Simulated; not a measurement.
# Tl2EuSi2, PBE: a self-consistent calculation at fixed positions

Program: an electronic-structure code (development build), plane waves with its own PAW datasets. The cell is a known structure type with other elements put in, then strained and with its atoms displaced. It was generated, and needn't be a real material.

## Input

Lengths are in Å, energies in eV and positions fractional. Keys for the starting density, mixing and convergence are left out.

```yaml
crystal:
  lattice:
    - [0.101741, 4.292581, 0.133481]
    - [4.416375, 0.101741, 0.132215]
    - [2.082454, 2.018866, -5.957505]
  atoms:
    - { symbol: Tl, position: [0.77065, 0.276613, 0.504756] }
    - { symbol: Tl, position: [0.218081, 0.841276, 0.456667] }
    - { symbol: Eu, position: [0.961513, 0.933824, 0.010509] }
    - { symbol: Si, position: [0.39128, 0.464322, 0.210561] }
    - { symbol: Si, position: [0.642863, 0.59288, 0.775051] }
kpoints:
  mp_grid: { grid: [5, 4, 3], shift: [0.0, 0.0, 0.0] }
magnetization:
  spin_polarized: false
scf:
  occupations: { method: fermi_dirac }
  lower_state_search: "off"
hamiltonian:
  pseudopotentials: { kind: paw }
  xc: pbe
basis:
  ecutwfc: 420
```

## Result

- Free energy: -32918.1725 eV per cell, -6583.6345 eV per atom (its zero depends on the PAW datasets)
- Energy extrapolated to zero smearing: -32917.7338 eV per cell
- Valence electrons: 51
- k-points at the start of the run: 31
- Spin: not polarised

Electrons near each atom are the smooth valence density's integral over a sphere (radii in Å: Tl 1.40, Eu 1.40, Si 1.40). The spheres may overlap, only waves up to 11 Å⁻¹ are summed, and the values aren't ionic charges.

| Atom | Electrons |
|---|---|
| Tl 1 | 11.54 |
| Tl 2 | 11.54 |
| Eu 3 | 14.75 |
| Si 4 | 3.31 |
| Si 5 | 3.22 |

Long-wave Fourier components of the smooth valence density, as its integral over the cell times exp(-iG·r), in electrons:

| h k l | d, Å | Re | Im |
|---|---|---|---|
| 0 0 1 | 6.074 | -5.85 | -3.50 |
| 0 1 0 | 4.221 | 10.8 | 4.40 |
| 1 0 0 | 4.116 | 11.8 | 3.33 |
| 0 1 1 | 4.070 | 8.03 | 4.72 |
| 1 0 1 | 3.968 | 2.94 | 1.44 |
| 1 1 1 | 3.142 | -3.56 | 8.06 |
| 0 1 -1 | 3.070 | 4.79 | 6.82 |
| 0 0 2 | 3.037 | 20.6 | 1.69 |
| 1 0 -1 | 3.032 | 10.3 | 2.80 |
| 1 -1 0 | 3.006 | -0.53 | -6.62 |
| 0 1 2 | 2.901 | 9.01 | 2.68 |
| 1 1 0 | 2.891 | 20.5 | 1.15 |
| 1 0 2 | 2.861 | 15.5 | 2.65 |
| 1 1 2 | 2.700 | 19.3 | 3.22 |

This state isn't known to be the ground state.
